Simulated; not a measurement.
# Cl6Ga4, PBE: a self-consistent calculation at fixed positions

Program: an electronic-structure code (development build), plane waves with its own PAW datasets. The cell is a known structure type with other elements put in, then strained and with its atoms displaced. It was generated, and needn't be a real material.

## Input

Lengths are in Å, energies in eV and positions fractional. Keys for the starting density, mixing and convergence are left out.

```yaml
crystal:
  lattice:
    - [7.704018, -0.039661, -0.028918]
    - [-0.039661, 7.512608, 0.05109]
    - [-0.015332, 0.027087, 4.086592]
  atoms:
    - { symbol: Cl, position: [0.001601, 0.001657, 0.025286] }
    - { symbol: Cl, position: [0.485614, 0.507575, 0.028154] }
    - { symbol: Ga, position: [0.377736, 0.880517, 0.507569] }
    - { symbol: Ga, position: [0.117819, 0.389322, 0.504175] }
    - { symbol: Ga, position: [0.624931, 0.11449, 0.557411] }
    - { symbol: Ga, position: [0.864358, 0.600889, 0.520257] }
    - { symbol: Cl, position: [0.161847, 0.671253, 0.475361] }
    - { symbol: Cl, position: [0.306551, 0.194813, 0.516765] }
    - { symbol: Cl, position: [0.827417, 0.313868, 0.485337] }
    - { symbol: Cl, position: [0.670065, 0.823235, 0.48275] }
kpoints:
  mp_grid: { grid: [3, 3, 5], shift: [0.5, 0.0, 0.0] }
magnetization:
  spin_polarized: false
scf:
  occupations: { method: fermi_dirac }
  lower_state_search: "off"
hamiltonian:
  pseudopotentials: { kind: paw }
  xc: pbe
basis:
  ecutwfc: 420
```

## Result

- Free energy: -21608.2159 eV per cell, -2160.8216 eV per atom (its zero depends on the PAW datasets)
- Energy extrapolated to zero smearing: -21608.1558 eV per cell
- Valence electrons: 94
- k-points at the start of the run: 23
- Spin: not polarised

Electrons near each atom are the smooth valence density's integral over a sphere (radii in Å: Cl 1.28, Ga 1.40). The spheres may overlap, only waves up to 11 Å⁻¹ are summed, and the values aren't ionic charges.

| Atom | Electrons |
|---|---|
| Cl 1 | 6.16 |
| Cl 2 | 6.16 |
| Ga 3 | 12.04 |
| Ga 4 | 12.45 |
| Ga 5 | 12.15 |
| Ga 6 | 12.21 |
| Cl 7 | 6.38 |
| Cl 8 | 6.37 |
| Cl 9 | 6.42 |
| Cl 10 | 6.37 |

Long-wave Fourier components of the smooth valence density, as its integral over the cell times exp(-iG·r), in electrons:

| h k l | d, Å | Re | Im |
|---|---|---|---|
| 1 0 0 | 7.704 | 0.66 | 0.26 |
| 0 1 0 | 7.512 | -1.52 | -0.58 |
| 1 -1 0 | 5.406 | -16.8 | 2.32 |
| 1 1 0 | 5.351 | -16.6 | -1.46 |
| 0 0 1 | 4.086 | -49.6 | 2.97 |
| 2 0 0 | 3.852 | -0.97 | -0.42 |
| 0 2 0 | 3.756 | 4.48 | -0.08 |
| 1 0 -1 | 3.621 | 1.64 | 1.47 |
| 0 1 1 | 3.610 | 4.13 | 2.70 |
| 1 0 1 | 3.599 | -3.12 | -2.89 |
| 0 1 -1 | 3.570 | -0.82 | -1.79 |
| 2 -1 0 | 3.442 | 13.1 | -2.20 |
| 2 1 0 | 3.413 | -12.3 | -1.12 |
| 1 -2 0 | 3.390 | -14.0 | 1.23 |

This state isn't known to be the ground state.
